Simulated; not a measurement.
# Mn2C2O6, PBE: a self-consistent calculation at fixed positions

Program: an electronic-structure code (development build), plane waves with its own PAW datasets. The cell is strained, with displaced atoms. It was generated, and needn't be a real material.

## Input

Lengths are in Å, energies in eV and positions fractional. Keys for the starting density, mixing and convergence are left out.

```yaml
crystal:
  lattice:
    - [4.927211, 0.035637, 0.042807]
    - [-2.432743, 4.23226, -0.058307]
    - [-2.40653, 1.352299, 5.194753]
  atoms:
    - { symbol: Mn, position: [0.998412, 0.99913, 0.999728] }
    - { symbol: Mn, position: [0.508967, 0.497588, 0.504661] }
    - { symbol: C, position: [0.247434, 0.752244, 0.745459] }
    - { symbol: C, position: [0.743194, 0.250169, 0.244573] }
    - { symbol: O, position: [0.517645, 0.743982, 0.752909] }
    - { symbol: O, position: [0.252139, 0.022271, 0.746687] }
    - { symbol: O, position: [0.973709, 0.475573, 0.751638] }
    - { symbol: O, position: [0.481752, 0.249813, 0.255444] }
    - { symbol: O, position: [0.750586, 0.986773, 0.249243] }
    - { symbol: O, position: [0.019037, 0.518538, 0.248641] }
kpoints:
  mp_grid: { grid: [4, 5, 4], shift: [0.5, 0.0, 0.0] }
magnetization:
  spin_polarized: false
scf:
  occupations: { method: fermi_dirac }
  lower_state_search: "off"
hamiltonian:
  pseudopotentials: { kind: paw }
  xc: pbe
basis:
  ecutwfc: 420
```

## Result

- Free energy: -11697.7452 eV per cell, -1169.7745 eV per atom (its zero depends on the PAW datasets)
- Energy extrapolated to zero smearing: -11697.5093 eV per cell
- Valence electrons: 74
- k-points at the start of the run: 40
- Spin: not polarised

Electrons near each atom are the smooth valence density's integral over a sphere (radii in Å: Mn 1.40, C 1.06, O 0.95). The spheres may overlap, only waves up to 11 Å⁻¹ are summed, and the values aren't ionic charges.

| Atom | Electrons |
|---|---|
| Mn 1 | 14.01 |
| Mn 2 | 14.05 |
| C 3 | 5.40 |
| C 4 | 5.59 |
| O 5 | 5.84 |
| O 6 | 5.88 |
| O 7 | 5.81 |
| O 8 | 5.88 |
| O 9 | 5.90 |
| O 10 | 5.83 |

Long-wave Fourier components of the smooth valence density, as its integral over the cell times exp(-iG·r), in electrons:

| h k l | d, Å | Re | Im |
|---|---|---|---|
| 0 0 1 | 5.227 | -0.05 | 0.39 |
| 1 0 0 | 4.144 | -0.12 | 1.02 |
| 0 1 0 | 4.120 | -0.15 | -0.60 |
| 1 -1 -1 | 4.064 | -0.18 | 0.55 |
| 1 -1 0 | 3.764 | 10.6 | -0.99 |
| 1 0 -1 | 3.753 | 11.0 | 0.08 |
| 0 1 1 | 3.708 | 10.5 | -0.11 |
| 0 1 -1 | 2.907 | 30.4 | 0.77 |
| 1 0 1 | 2.903 | 30.6 | -0.50 |
| 1 -1 -2 | 2.843 | 30.2 | -0.20 |
| 0 0 2 | 2.614 | -8.43 | -0.52 |
| 1 -1 1 | 2.550 | 0.02 | 1.62 |
| 1 0 -2 | 2.524 | 0.22 | 0.26 |
| 0 1 2 | 2.502 | 0.20 | 0.64 |

This state isn't known to be the ground state.
